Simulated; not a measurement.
# Fe4F6, r2SCAN: a self-consistent calculation at fixed positions

Program: an electronic-structure code (development build), plane waves with its own PAW datasets. The cell is a known structure type with other elements put in, then strained and with its atoms displaced. It was generated, and needn't be a real material.

## Input

Lengths are in Å, energies in eV and positions fractional. Keys for the starting density, mixing and convergence are left out.

```yaml
crystal:
  lattice:
    - [2.925787, 0.003789, 0.002792]
    - [1.45673, -4.730083, 0.024663]
    - [-0.006636, 0.033999, -7.031424]
  atoms:
    - { symbol: Fe, position: [0.726067, 0.51807, 0.761487], spin: 4.0 }
    - { symbol: Fe, position: [0.23499, 0.506616, 0.248207], spin: 4.0 }
    - { symbol: Fe, position: [0.013722, 0.997958, 0.003096], spin: 4.0 }
    - { symbol: Fe, position: [0.93804, 0.005039, 0.501738], spin: 4.0 }
    - { symbol: F, position: [0.090648, 0.845278, 0.744459], spin: 0.0 }
    - { symbol: F, position: [0.896894, 0.170811, 0.243426], spin: 0.0 }
    - { symbol: F, position: [0.623183, 0.748875, 0.044484], spin: 0.0 }
    - { symbol: F, position: [0.386065, 0.255261, 0.553766], spin: 0.0 }
    - { symbol: F, position: [0.387071, 0.247234, 0.942819], spin: 0.0 }
    - { symbol: F, position: [0.63181, 0.740701, 0.446968], spin: 0.0 }
kpoints:
  mp_grid: { grid: [6, 4, 3], shift: [0.0, 0.5, 0.5] }
magnetization:
  spin_polarized: true
scf:
  occupations: { method: fermi_dirac }
hamiltonian:
  pseudopotentials: { kind: paw }
  xc: r2scan
basis:
  ecutwfc: 500
```

## Result

- Free energy: -22798.6346 eV per cell, -2279.8635 eV per atom (its zero depends on the PAW datasets)
- Energy extrapolated to zero smearing: -22798.5707 eV per cell
- Valence electrons: 106
- k-points at the start of the run: 36
- Spin: collinear
- Total spin moment of the cell: about 14.2 μB

Electrons near each atom are the smooth valence density's integral over a sphere (radii in Å: Fe 1.40, F 0.96). The spheres may overlap, only waves up to 11 Å⁻¹ are summed, and the values aren't ionic charges. The spin moments are the program's own, from other spheres that don't overlap.

| Atom | Electrons | Spin moment, μB |
|---|---|---|
| Fe 1 | 15.23 | 2.91 |
| Fe 2 | 15.19 | 2.94 |
| Fe 3 | 16.69 | 3.17 |
| Fe 4 | 16.77 | 3.04 |
| F 5 | 6.87 | 0.11 |
| F 6 | 6.85 | 0.11 |
| F 7 | 6.85 | 0.11 |
| F 8 | 6.85 | 0.12 |
| F 9 | 6.83 | 0.10 |
| F 10 | 6.83 | 0.10 |

Long-wave Fourier components of the smooth valence density, as its integral over the cell times exp(-iG·r), in electrons:

| h k l | d, Å | Re | Im |
|---|---|---|---|
| 0 0 1 | 7.031 | 1.33 | 0.37 |
| 0 1 0 | 4.732 | 6.07 | 1.53 |
| 0 1 -1 | 3.943 | 2.89 | -0.18 |
| 0 1 1 | 3.908 | -3.83 | 1.04 |
| 0 0 2 | 3.516 | 6.82 | 0.57 |
| 0 1 -2 | 2.835 | 38.7 | 1.30 |
| 0 1 2 | 2.809 | 37.6 | -3.56 |
| 1 0 0 | 2.797 | 13.9 | 4.14 |
| 1 1 0 | 2.793 | 16.6 | 3.39 |
| 1 0 1 | 2.600 | -10.4 | -7.08 |
| 1 1 -1 | 2.600 | -11.7 | -6.24 |
| 1 0 -1 | 2.598 | 11.2 | -1.20 |
| 1 1 1 | 2.592 | 12.7 | -4.68 |
| 0 2 0 | 2.366 | 16.1 | -3.46 |

This state isn't known to be the ground state.
